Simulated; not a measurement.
# S2N6O4F2, r2SCAN: a self-consistent calculation at fixed positions

Program: an electronic-structure code (development build), plane waves with its own PAW datasets. The cell is disordered. It was generated, and needn't be a real material.

## Input

Lengths are in Å, energies in eV and positions fractional. Keys for the starting density, mixing and convergence are left out.

```yaml
crystal:
  lattice:
    - [6.918797, 0.708477, 0.272189]
    - [-1.430326, 5.677642, 0.183711]
    - [0.217004, 0.103803, 5.676949]
  atoms:
    - { symbol: S, position: [0.157611, 0.240007, 0.50361] }
    - { symbol: S, position: [0.715977, 0.869845, 0.959553] }
    - { symbol: "N", position: [0.495564, 0.235285, 0.007322] }
    - { symbol: "N", position: [0.029321, 0.6844, 0.731594] }
    - { symbol: "N", position: [0.47182, 0.55748, 0.711508] }
    - { symbol: "N", position: [0.127932, 0.581701, 0.133115] }
    - { symbol: "N", position: [0.134659, 0.05895, 0.053041] }
    - { symbol: "N", position: [0.45706, 0.563983, 0.271779] }
    - { symbol: O, position: [0.778648, 0.43941, 0.225535] }
    - { symbol: O, position: [0.913974, 0.815629, 0.357357] }
    - { symbol: O, position: [0.672752, 0.047429, 0.508886] }
    - { symbol: O, position: [0.360927, 0.939279, 0.739722] }
    - { symbol: F, position: [0.920466, 0.295944, 0.885234] }
    - { symbol: F, position: [0.385834, 0.947261, 0.317932] }
kpoints:
  mp_grid: { grid: [3, 3, 3], shift: [0.0, 0.5, 0.0] }
magnetization:
  spin_polarized: false
scf:
  occupations: { method: fermi_dirac }
  lower_state_search: "off"
hamiltonian:
  pseudopotentials: { kind: paw }
  xc: r2scan
basis:
  ecutwfc: 500
```

## Result

- Free energy: -7946.2784 eV per cell, -567.5913 eV per atom (its zero depends on the PAW datasets)
- Energy extrapolated to zero smearing: -7945.9809 eV per cell
- Valence electrons: 80
- k-points at the start of the run: 14
- Spin: not polarised

Electrons near each atom are the smooth valence density's integral over a sphere (radii in Å: S 1.32, N 1.02, O 0.95, F 0.96). The spheres may overlap, only waves up to 11 Å⁻¹ are summed, and the values aren't ionic charges.

| Atom | Electrons |
|---|---|
| S 1 | 4.47 |
| S 2 | 4.45 |
| N 3 | 3.92 |
| N 4 | 3.91 |
| N 5 | 3.94 |
| N 6 | 3.92 |
| N 7 | 3.91 |
| N 8 | 3.94 |
| O 9 | 5.06 |
| O 10 | 5.08 |
| O 11 | 5.06 |
| O 12 | 5.08 |
| F 13 | 6.45 |
| F 14 | 6.45 |

Long-wave Fourier components of the smooth valence density, as its integral over the cell times exp(-iG·r), in electrons:

| h k l | d, Å | Re | Im |
|---|---|---|---|
| 1 0 0 | 6.864 | -0.71 | -0.94 |
| 0 1 0 | 5.790 | 5.99 | 1.47 |
| 0 0 1 | 5.657 | 2.76 | -4.91 |
| 1 -1 0 | 4.785 | -7.62 | -2.35 |
| 1 0 1 | 4.561 | 5.94 | 2.33 |
| 1 0 -1 | 4.193 | 3.23 | -0.18 |
| 0 1 1 | 4.155 | -3.09 | -3.87 |
| 1 1 0 | 4.137 | -3.18 | -4.98 |
| 0 1 -1 | 3.946 | -8.17 | -7.56 |
| 1 -1 1 | 3.684 | -7.57 | -4.40 |
| 1 -1 -1 | 3.623 | 4.62 | 0.50 |
| 1 1 1 | 3.490 | 2.89 | -4.07 |
| 2 0 0 | 3.432 | 6.65 | 8.26 |
| 1 1 -1 | 3.207 | 1.87 | -4.73 |

This state isn't known to be the ground state.
